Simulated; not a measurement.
# Al3Ni3, a composed functional +U: a self-consistent calculation at fixed positions

Program: an electronic-structure code (development build), plane waves with its own PAW datasets. The cell is a slab in vacuum. It was generated, and needn't be a real material.

## Input

Lengths are in Å, energies in eV and positions fractional. Keys for the starting density, mixing and convergence are left out.

```yaml
crystal:
  lattice:
    - [2.79808, 0.0, 0.0]
    - [0.07811, -3.010963, 0.0]
    - [0.0, 0.0, 24.367197]
  atoms:
    - { symbol: Al, position: [0.042598, 0.964583, 0.037588] }
    - { symbol: Al, position: [0.928725, 0.886043, 0.147657] }
    - { symbol: Al, position: [0.801851, 0.941673, 0.271313] }
    - { symbol: Ni, position: [0.474097, 0.356165, 0.079903] }
    - { symbol: Ni, position: [0.336827, 0.518313, 0.213502] }
    - { symbol: Ni, position: [0.182058, 0.386478, 0.329463] }
kpoints:
  mp_grid: { grid: [6, 6, 1], shift: [0.5, 0.0, 0.0] }
magnetization:
  spin_polarized: false
scf:
  occupations: { method: cold, width: 0.2657 }
  lower_state_search: "off"
hamiltonian:
  pseudopotentials: { kind: paw }
  xc: { exchange: r2scan, correlation: pbesol }
  hubbard:
    projectors: all-electron-ortho-atomic
    sites: [{ species: Ni, l: d, u: 1.81, j: 0.7 }]
basis:
  ecutwfc: 500
```

## Result

- Free energy: -19174.2838 eV per cell, -3195.7140 eV per atom (its zero depends on the PAW datasets)
- Energy extrapolated to zero smearing: -19174.2915 eV per cell
- Valence electrons: 63
- k-points at the start of the run: 18
- Spin: not polarised

Electrons near each atom are the smooth valence density's integral over a sphere (radii in Å: Al 1.40, Ni 1.38). The spheres may overlap, only waves up to 11 Å⁻¹ are summed, and the values aren't ionic charges.

| Atom | Electrons |
|---|---|
| Al 1 | 2.73 |
| Al 2 | 2.36 |
| Al 3 | 2.54 |
| Ni 4 | 18.21 |
| Ni 5 | 17.94 |
| Ni 6 | 17.51 |

Eigenvalues of the Hubbard occupation matrices (for one spin):

- Ni 4 3d: 0.88 0.89 0.91 0.92 0.92
- Ni 5 3d: 0.87 0.88 0.91 0.92 0.93
- Ni 6 3d: 0.86 0.88 0.91 0.93 0.94

Long-wave Fourier components of the smooth valence density, as its integral over the cell times exp(-iG·r), in electrons:

| h k l | d, Å | Re | Im |
|---|---|---|---|
| 0 0 1 | 24.367 | 15.4 | -47.7 |
| 0 0 2 | 12.184 | -16.9 | -11.0 |
| 0 0 3 | 8.122 | 7.87 | -2.85 |
| 0 0 4 | 6.092 | -2.59 | -18.8 |
| 0 0 5 | 4.873 | -8.63 | -4.56 |
| 0 0 6 | 4.061 | -2.84 | -14.4 |
| 0 0 7 | 3.481 | -31.8 | -9.60 |
| 0 0 8 | 3.046 | -21.5 | 32.7 |
| 0 1 0 | 3.011 | -31.1 | -17.5 |
| 0 1 1 | 2.988 | -16.0 | 20.8 |
| 0 1 -1 | 2.988 | 5.89 | -30.0 |
| 0 1 2 | 2.923 | 12.3 | 1.42 |
| 0 1 -2 | 2.923 | 13.5 | -6.66 |
| 0 1 3 | 2.823 | -13.1 | -13.4 |

This state isn't known to be the ground state.
